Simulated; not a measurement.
# Sr4F24Pb3, PBE: a self-consistent calculation at fixed positions

Program: an electronic-structure code (development build), plane waves with its own PAW datasets. The cell is a crystal's, with a point defect. It was generated, and needn't be a real material.

## Input

Lengths are in Å, energies in eV and positions fractional. Keys for the starting density, mixing and convergence are left out.

```yaml
crystal:
  lattice:
    - [10.475259, 0.181332, -0.057928]
    - [0.090666, 5.302075, -0.013421]
    - [-0.049811, -0.02308, 8.953127]
  atoms:
    - { symbol: Sr, position: [0.010864, 0.976282, 0.968082] }
    - { symbol: Sr, position: [0.517623, 0.010435, 0.989627] }
    - { symbol: Sr, position: [0.000677, 0.954287, 0.505425] }
    - { symbol: Sr, position: [0.506579, 0.983343, 0.503071] }
    - { symbol: F, position: [0.119071, 0.248652, 0.241475] }
    - { symbol: F, position: [0.605609, 0.233984, 0.269111] }
    - { symbol: F, position: [0.415705, 0.171003, 0.714411] }
    - { symbol: F, position: [0.888491, 0.224241, 0.725619] }
    - { symbol: F, position: [0.41368, 0.828663, 0.261272] }
    - { symbol: F, position: [0.900821, 0.816182, 0.250328] }
    - { symbol: F, position: [0.102881, 0.865839, 0.782588] }
    - { symbol: F, position: [0.581794, 0.835109, 0.753374] }
    - { symbol: F, position: [0.413459, 0.823169, 0.762251] }
    - { symbol: F, position: [0.922751, 0.78263, 0.724237] }
    - { symbol: F, position: [0.080847, 0.799768, 0.26824] }
    - { symbol: F, position: [0.599748, 0.868548, 0.251828] }
    - { symbol: F, position: [0.076002, 0.205848, 0.732193] }
    - { symbol: F, position: [0.593077, 0.218705, 0.771831] }
    - { symbol: F, position: [0.39692, 0.207963, 0.250995] }
    - { symbol: F, position: [0.896355, 0.246035, 0.242067] }
    - { symbol: F, position: [0.996066, 0.485849, 0.474179] }
    - { symbol: F, position: [0.496928, 0.498132, 0.506147] }
    - { symbol: F, position: [0.264781, 0.010515, 0.007209] }
    - { symbol: F, position: [0.763166, 0.984222, 0.993672] }
    - { symbol: F, position: [0.243702, 0.474291, 0.989811] }
    - { symbol: F, position: [0.732642, 0.553285, 0.999404] }
    - { symbol: F, position: [0.249664, 0.503919, 0.489387] }
    - { symbol: F, position: [0.73888, 0.535719, 0.496235] }
    - { symbol: Pb, position: [0.252117, 0.565139, 0.275918] }
    - { symbol: Pb, position: [0.72317, 0.486758, 0.225351] }
    - { symbol: Pb, position: [0.246198, 0.48486, 0.746941] }
kpoints:
  mp_grid: { grid: [2, 4, 2], shift: [0.0, 0.0, 0.5] }
magnetization:
  spin_polarized: false
scf:
  occupations: { method: fermi_dirac }
  lower_state_search: "off"
hamiltonian:
  pseudopotentials: { kind: paw }
  xc: pbe
total_charge: -1
basis:
  ecutwfc: 420
```

## Result

- Free energy: -69283.6253 eV per cell, -2234.9557 eV per atom (its zero depends on the PAW datasets)
- Energy extrapolated to zero smearing: -69283.2320 eV per cell
- Valence electrons: 251
- k-points at the start of the run: 8
- Spin: not polarised

Electrons near each atom are the smooth valence density's integral over a sphere (radii in Å: Sr 1.40, F 0.96, Pb 1.40). The spheres may overlap, only waves up to 11 Å⁻¹ are summed, and the values aren't ionic charges.

| Atom | Electrons |
|---|---|
| Sr 1 | 8.17 |
| Sr 2 | 8.01 |
| Sr 3 | 8.02 |
| Sr 4 | 8.02 |
| F 5 | 6.61 |
| F 6 | 6.76 |
| F 7 | 6.65 |
| F 8 | 6.48 |
| F 9 | 6.65 |
| F 10 | 6.58 |
| F 11 | 6.74 |
| F 12 | 6.56 |
| F 13 | 6.60 |
| F 14 | 6.58 |
| F 15 | 6.66 |
| F 16 | 6.67 |
| F 17 | 6.63 |
| F 18 | 6.53 |
| F 19 | 6.62 |
| F 20 | 6.61 |
| F 21 | 6.58 |
| F 22 | 6.61 |
| F 23 | 6.61 |
| F 24 | 6.59 |
| F 25 | 6.65 |
| F 26 | 6.62 |
| F 27 | 6.77 |
| F 28 | 6.52 |
| Pb 29 | 12.02 |
| Pb 30 | 12.09 |
| Pb 31 | 11.82 |

Long-wave Fourier components of the smooth valence density, as its integral over the cell times exp(-iG·r), in electrons:

| h k l | d, Å | Re | Im |
|---|---|---|---|
| 1 0 0 | 10.470 | -3.76 | -11.0 |
| 0 0 1 | 8.953 | -3.38 | -11.0 |
| 1 0 -1 | 6.841 | -12.0 | 1.32 |
| 1 0 1 | 6.768 | 10.5 | 5.11 |
| 0 1 0 | 5.300 | 5.33 | 2.71 |
| 2 0 0 | 5.235 | 9.71 | -6.75 |
| 1 1 0 | 4.795 | -3.90 | 11.8 |
| 1 -1 0 | 4.664 | -3.75 | 5.53 |
| 0 1 -1 | 4.570 | 23.4 | -16.8 |
| 0 1 1 | 4.551 | 28.7 | 14.9 |
| 2 0 -1 | 4.541 | -25.2 | -21.3 |
| 2 0 1 | 4.498 | -29.4 | 11.6 |
| 0 0 2 | 4.476 | -51.4 | 6.15 |
| 1 1 -1 | 4.244 | 3.84 | -2.76 |

This state isn't known to be the ground state.
